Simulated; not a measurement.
# C, PBEsol: a self-consistent calculation at fixed positions

Program: an electronic-structure code (development build), plane waves with its own PAW datasets. The system is an isolated atom, molecule or cluster in a periodic box.

## Input

Lengths are in Å, energies in eV and positions fractional. Keys for the starting density, mixing and convergence are left out.

```yaml
crystal:
  lattice:
    - [8.59826, 0.0, 0.0]
    - [0.0, 8.403632, 0.0]
    - [0.0, 0.0, 11.750178]
  atoms:
    - { symbol: C, position: [0.101186, 0.696796, 0.088231] }
kpoints:
  mp_grid: { grid: [1, 1, 1], shift: [0.0, 0.0, 0.0] }
magnetization:
  spin_polarized: false
scf:
  occupations: { method: fermi_dirac, width: 0.0124 }
  lower_state_search: "off"
hamiltonian:
  pseudopotentials: { kind: paw }
  xc: pbesol
basis:
  ecutwfc: 420
```

## Result

- Free energy: -237.0827 eV per cell, -237.0827 eV per atom (its zero depends on the PAW datasets)
- Energy extrapolated to zero smearing: -237.0590 eV per cell
- Valence electrons: 4
- k-points at the start of the run: 1
- Spin: not polarised

Electrons near each atom are the smooth valence density's integral over a sphere (radii in Å: C 1.06). The spheres may overlap, only waves up to 11 Å⁻¹ are summed, and the values aren't ionic charges.

| Atom | Electrons |
|---|---|
| C 1 | 2.85 |

Long-wave Fourier components of the smooth valence density, as its integral over the cell times exp(-iG·r), in electrons:

| h k l | d, Å | Re | Im |
|---|---|---|---|
| 0 0 1 | 11.750 | 3.24 | -2.01 |
| 1 0 0 | 8.598 | 2.95 | -2.17 |
| 0 1 0 | 8.404 | -1.20 | 3.45 |
| 1 0 1 | 6.939 | 1.30 | -3.25 |
| 1 0 -1 | 6.939 | 3.49 | -0.28 |
| 0 1 1 | 6.835 | 0.76 | 3.40 |
| 0 1 -1 | 6.835 | -2.71 | 2.20 |
| 1 1 0 | 6.010 | 0.99 | 3.20 |
| 1 -1 0 | 6.010 | -2.76 | -1.89 |
| 0 0 2 | 5.875 | 1.48 | -2.97 |
| 1 1 1 | 5.351 | 2.42 | 2.10 |
| 1 1 -1 | 5.351 | -0.80 | 3.10 |
| 1 -1 1 | 5.351 | -3.20 | -0.15 |
| 1 -1 -1 | 5.351 | -1.29 | -2.93 |

This state isn't known to be the ground state.
